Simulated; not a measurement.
# SiPrRu3, PBE: a self-consistent calculation at fixed positions

Program: an electronic-structure code (development build), plane waves with its own PAW datasets. The cell is a known structure type with other elements put in, then strained and with its atoms displaced. It was generated, and needn't be a real material.

## Input

Lengths are in Å, energies in eV and positions fractional. Keys for the starting density, mixing and convergence are left out.

```yaml
crystal:
  lattice:
    - [4.376556, -0.000216, -0.004544]
    - [-0.000216, 4.374653, 0.001167]
    - [-0.004544, 0.001167, 4.387991]
  atoms:
    - { symbol: Si, position: [0.497702, 0.486211, 0.49996] }
    - { symbol: Pr, position: [0.992206, 0.022053, 0.009456] }
    - { symbol: Ru, position: [0.994319, 0.514951, 0.493439] }
    - { symbol: Ru, position: [0.474308, 0.011491, 0.495618] }
    - { symbol: Ru, position: [0.504103, 0.499327, 0.998133] }
kpoints:
  mp_grid: { grid: [4, 4, 4], shift: [0.5, 0.5, 0.0] }
magnetization:
  spin_polarized: false
scf:
  occupations: { method: cold, width: 0.0216 }
  lower_state_search: "off"
hamiltonian:
  pseudopotentials: { kind: paw }
  xc: pbe
basis:
  ecutwfc: 420
```

## Result

- Free energy: -25205.9301 eV per cell, -5041.1860 eV per atom (its zero depends on the PAW datasets)
- Energy extrapolated to zero smearing: -25205.9298 eV per cell
- Valence electrons: 65
- k-points at the start of the run: 32
- Spin: not polarised

Electrons near each atom are the smooth valence density's integral over a sphere (radii in Å: Si 1.40, Pr 1.40, Ru 1.40). The spheres may overlap, only waves up to 11 Å⁻¹ are summed, and the values aren't ionic charges.

| Atom | Electrons |
|---|---|
| Si 1 | 5.54 |
| Pr 2 | 10.46 |
| Ru 3 | 15.38 |
| Ru 4 | 15.40 |
| Ru 5 | 15.37 |

Long-wave Fourier components of the smooth valence density, as its integral over the cell times exp(-iG·r), in electrons:

| h k l | d, Å | Re | Im |
|---|---|---|---|
| 0 0 1 | 4.388 | -6.31 | -1.23 |
| 1 0 0 | 4.377 | -6.14 | -0.86 |
| 0 1 0 | 4.375 | -6.33 | -1.18 |
| 1 0 -1 | 3.102 | -3.06 | 2.41 |
| 0 1 1 | 3.099 | -3.07 | -1.26 |
| 0 1 -1 | 3.097 | -3.02 | -0.59 |
| 1 0 1 | 3.095 | -3.10 | 1.19 |
| 1 -1 0 | 3.094 | -2.70 | -2.93 |
| 1 1 0 | 3.094 | -2.92 | -0.90 |
| 1 -1 -1 | 2.531 | 27.4 | 3.11 |
| 1 1 -1 | 2.530 | 27.6 | -0.79 |
| 1 1 1 | 2.527 | 27.5 | 0.02 |
| 1 -1 1 | 2.526 | 27.2 | 3.90 |
| 0 0 2 | 2.194 | 23.2 | 0.71 |

This state isn't known to be the ground state.
